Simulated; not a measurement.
# S8Bi8Cl8, r2SCAN: a self-consistent calculation at fixed positions

Program: an electronic-structure code (development build), plane waves with its own PAW datasets. The cell is strained, with displaced atoms. It was generated, and needn't be a real material.

## Input

Lengths are in Å, energies in eV and positions fractional. Keys for the starting density, mixing and convergence are left out.

```yaml
crystal:
  lattice:
    - [7.859356, 3.981993, 0.01477]
    - [-0.062363, 8.084963, -0.014145]
    - [0.028158, -0.017687, 10.229204]
  atoms:
    - { symbol: S, position: [0.842368, 0.224807, 0.970259] }
    - { symbol: S, position: [0.809884, 0.736427, 0.94018] }
    - { symbol: S, position: [0.666263, 0.011299, 0.467865] }
    - { symbol: S, position: [0.6945, 0.518138, 0.45613] }
    - { symbol: S, position: [0.312643, 0.500757, 0.515328] }
    - { symbol: S, position: [0.346654, 0.927189, 0.562363] }
    - { symbol: S, position: [0.13807, 0.349343, 0.059193] }
    - { symbol: S, position: [0.169711, 0.809864, 0.054722] }
    - { symbol: Bi, position: [0.127421, 0.055108, 0.872537] }
    - { symbol: Bi, position: [0.116627, 0.555553, 0.851464] }
    - { symbol: Bi, position: [0.359121, 0.189177, 0.358157] }
    - { symbol: Bi, position: [0.34245, 0.675752, 0.384285] }
    - { symbol: Bi, position: [0.620114, 0.303826, 0.63552] }
    - { symbol: Bi, position: [0.681182, 0.794043, 0.620986] }
    - { symbol: Bi, position: [0.867606, 0.459121, 0.120438] }
    - { symbol: Bi, position: [0.855248, 0.928485, 0.152306] }
    - { symbol: Cl, position: [0.514439, 0.374437, 0.187527] }
    - { symbol: Cl, position: [0.528462, 0.845208, 0.215323] }
    - { symbol: Cl, position: [0.959565, 0.440001, 0.710598] }
    - { symbol: Cl, position: [0.963747, 0.895773, 0.698188] }
    - { symbol: Cl, position: [0.999761, 0.091573, 0.297863] }
    - { symbol: Cl, position: [0.042335, 0.611374, 0.316853] }
    - { symbol: Cl, position: [0.449379, 0.135932, 0.829583] }
    - { symbol: Cl, position: [0.497798, 0.603347, 0.797363] }
kpoints:
  mp_grid: { grid: [3, 3, 2], shift: [0.0, 0.0, 0.5] }
magnetization:
  spin_polarized: false
scf:
  occupations: { method: fermi_dirac, width: 0.0639 }
  lower_state_search: "off"
hamiltonian:
  pseudopotentials: { kind: paw }
  xc: r2scan
basis:
  ecutwfc: 500
```

## Result

- Free energy: -115214.9383 eV per cell, -4800.6224 eV per atom (its zero depends on the PAW datasets)
- Energy extrapolated to zero smearing: -115214.9383 eV per cell
- Valence electrons: 224
- k-points at the start of the run: 9
- Spin: not polarised

Electrons near each atom are the smooth valence density's integral over a sphere (radii in Å: S 1.32, Bi 1.40, Cl 1.28). The spheres may overlap, only waves up to 11 Å⁻¹ are summed, and the values aren't ionic charges.

| Atom | Electrons |
|---|---|
| S 1 | 5.39 |
| S 2 | 5.28 |
| S 3 | 5.46 |
| S 4 | 5.19 |
| S 5 | 5.77 |
| S 6 | 5.20 |
| S 7 | 5.53 |
| S 8 | 5.23 |
| Bi 9 | 12.63 |
| Bi 10 | 12.67 |
| Bi 11 | 12.48 |
| Bi 12 | 13.03 |
| Bi 13 | 12.53 |
| Bi 14 | 12.75 |
| Bi 15 | 12.90 |
| Bi 16 | 12.54 |
| Cl 17 | 6.15 |
| Cl 18 | 6.18 |
| Cl 19 | 6.28 |
| Cl 20 | 6.20 |
| Cl 21 | 6.21 |
| Cl 22 | 6.20 |
| Cl 23 | 6.15 |
| Cl 24 | 6.18 |

Long-wave Fourier components of the smooth valence density, as its integral over the cell times exp(-iG·r), in electrons:

| h k l | d, Å | Re | Im |
|---|---|---|---|
| 0 0 1 | 10.229 | -1.90 | -0.74 |
| 1 0 0 | 7.890 | 6.24 | 3.66 |
| 0 1 0 | 7.240 | -6.02 | 7.46 |
| 1 1 0 | 7.151 | -4.12 | 7.71 |
| 1 0 1 | 6.264 | 41.3 | 2.29 |
| 1 0 -1 | 6.231 | 47.6 | -0.47 |
| 0 1 -1 | 5.925 | 0.47 | -3.88 |
| 0 1 1 | 5.894 | 0.05 | -8.75 |
| 1 1 -1 | 5.862 | -5.21 | -4.43 |
| 1 1 1 | 5.859 | -1.20 | -8.58 |
| 0 0 2 | 5.114 | -12.8 | 1.70 |
| 1 -1 0 | 4.440 | 2.77 | -3.03 |
| 2 1 0 | 4.378 | -2.71 | -7.80 |
| 1 0 2 | 4.302 | 49.2 | 0.69 |

This state isn't known to be the ground state.
